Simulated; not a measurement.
# Ru4Er4Ge4, PBE: a self-consistent calculation at fixed positions

Program: an electronic-structure code (development build), plane waves with its own PAW datasets. The cell is disordered. It was generated, and needn't be a real material.

## Input

Lengths are in Å, energies in eV and positions fractional. Keys for the starting density, mixing and convergence are left out.

```yaml
crystal:
  lattice:
    - [6.413844, -0.806726, 0.059748]
    - [-0.472019, 5.549393, -1.469615]
    - [0.516394, 0.579347, 6.914899]
  atoms:
    - { symbol: Ru, position: [0.80687, 0.149096, 0.844177] }
    - { symbol: Ru, position: [0.39556, 0.515876, 0.342419] }
    - { symbol: Ru, position: [0.649096, 0.736587, 0.976878] }
    - { symbol: Ru, position: [0.121238, 0.280249, 0.582551] }
    - { symbol: Er, position: [0.399073, 0.001821, 0.275436] }
    - { symbol: Er, position: [0.734286, 0.473893, 0.58573] }
    - { symbol: Er, position: [0.376675, 0.256394, 0.908138] }
    - { symbol: Er, position: [0.155201, 0.702218, 0.897991] }
    - { symbol: Ge, position: [0.915735, 0.669402, 0.244941] }
    - { symbol: Ge, position: [0.958694, 0.044326, 0.135262] }
    - { symbol: Ge, position: [0.556615, 0.878304, 0.597585] }
    - { symbol: Ge, position: [0.089365, 0.829685, 0.542824] }
kpoints:
  mp_grid: { grid: [3, 3, 3], shift: [0.0, 0.5, 0.0] }
magnetization:
  spin_polarized: false
scf:
  occupations: { method: fermi_dirac }
  lower_state_search: "off"
hamiltonian:
  pseudopotentials: { kind: paw }
  xc: pbe
basis:
  ecutwfc: 420
```

## Result

- Free energy: -89037.3222 eV per cell, -7419.7769 eV per atom (its zero depends on the PAW datasets)
- Energy extrapolated to zero smearing: -89036.2262 eV per cell
- Valence electrons: 208
- k-points at the start of the run: 14
- Spin: not polarised

Electrons near each atom are the smooth valence density's integral over a sphere (radii in Å: Ru 1.40, Er 1.40, Ge 1.40). The spheres may overlap, only waves up to 11 Å⁻¹ are summed, and the values aren't ionic charges.

| Atom | Electrons |
|---|---|
| Ru 1 | 15.05 |
| Ru 2 | 14.97 |
| Ru 3 | 15.03 |
| Ru 4 | 15.02 |
| Er 5 | 20.19 |
| Er 6 | 20.15 |
| Er 7 | 20.13 |
| Er 8 | 20.16 |
| Ge 9 | 13.06 |
| Ge 10 | 13.09 |
| Ge 11 | 13.00 |
| Ge 12 | 13.14 |

Long-wave Fourier components of the smooth valence density, as its integral over the cell times exp(-iG·r), in electrons:

| h k l | d, Å | Re | Im |
|---|---|---|---|
| 0 0 1 | 6.841 | 0.28 | 10.8 |
| 1 0 0 | 6.324 | -3.16 | -8.49 |
| 0 1 0 | 5.558 | 5.21 | 13.1 |
| 1 0 1 | 4.732 | -9.38 | 3.57 |
| 0 1 -1 | 4.721 | -0.59 | 11.4 |
| 1 -1 0 | 4.647 | 5.10 | -16.3 |
| 1 0 -1 | 4.560 | 10.9 | -8.22 |
| 1 -1 1 | 4.186 | -1.75 | -1.69 |
| 0 1 1 | 3.997 | 28.0 | -11.2 |
| 1 1 0 | 3.823 | -6.08 | 0.73 |
| 1 -1 -1 | 3.575 | 15.6 | 14.6 |
| 1 1 -1 | 3.478 | 6.13 | 21.5 |
| 0 0 2 | 3.420 | 11.5 | 8.10 |
| 1 1 1 | 3.212 | 1.03 | 36.6 |

This state isn't known to be the ground state.
